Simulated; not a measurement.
# La3In, r2SCAN: a self-consistent calculation at fixed positions

Program: an electronic-structure code (development build), plane waves with its own PAW datasets. The cell is strained, with displaced atoms. It was generated, and needn't be a real material.

## Input

Lengths are in Å, energies in eV and positions fractional. Keys for the starting density, mixing and convergence are left out.

```yaml
crystal:
  lattice:
    - [5.14877, 0.092716, 0.067823]
    - [0.092716, 5.185354, -0.014144]
    - [0.067823, -0.014144, 5.027435]
  atoms:
    - { symbol: La, position: [0.973802, 0.51069, 0.521266] }
    - { symbol: La, position: [0.468013, 0.012146, 0.511697] }
    - { symbol: La, position: [0.571947, 0.515571, 0.99491] }
    - { symbol: In, position: [0.97634, 0.98049, 0.990717] }
kpoints:
  mp_grid: { grid: [4, 4, 4], shift: [0.0, 0.5, 0.0] }
magnetization:
  spin_polarized: false
scf:
  occupations: { method: gaussian, width: 0.1012 }
  lower_state_search: "off"
hamiltonian:
  pseudopotentials: { kind: paw }
  xc: r2scan
basis:
  ecutwfc: 500
```

## Result

- Free energy: -24407.1314 eV per cell, -6101.7828 eV per atom (its zero depends on the PAW datasets)
- Energy extrapolated to zero smearing: -24407.1194 eV per cell
- Valence electrons: 46
- k-points at the start of the run: 32
- Spin: not polarised

Electrons near each atom are the smooth valence density's integral over a sphere (radii in Å: La 1.40, In 1.40). The spheres may overlap, only waves up to 11 Å⁻¹ are summed, and the values aren't ionic charges.

| Atom | Electrons |
|---|---|
| La 1 | 8.29 |
| La 2 | 8.23 |
| La 3 | 8.31 |
| In 4 | 11.50 |

Long-wave Fourier components of the smooth valence density, as its integral over the cell times exp(-iG·r), in electrons:

| h k l | d, Å | Re | Im |
|---|---|---|---|
| 0 1 0 | 5.183 | 3.09 | 2.00 |
| 1 0 0 | 5.145 | 3.85 | 4.67 |
| 0 0 1 | 5.026 | 3.26 | 2.41 |
| 1 1 0 | 3.719 | 2.55 | -1.64 |
| 1 0 1 | 3.644 | 3.83 | 4.44 |
| 0 1 -1 | 3.619 | 3.67 | 1.63 |
| 0 1 1 | 3.597 | 3.47 | 1.62 |
| 1 -1 0 | 3.587 | 3.70 | -4.17 |
| 1 0 -1 | 3.548 | 4.28 | 2.99 |
| 1 1 1 | 3.011 | 18.5 | 0.58 |
| 1 1 -1 | 2.968 | 18.0 | 1.11 |
| 1 -1 1 | 2.952 | 18.6 | 0.57 |
| 1 -1 -1 | 2.889 | 17.5 | 0.97 |
| 0 2 0 | 2.591 | 15.0 | 0.15 |

This state isn't known to be the ground state.
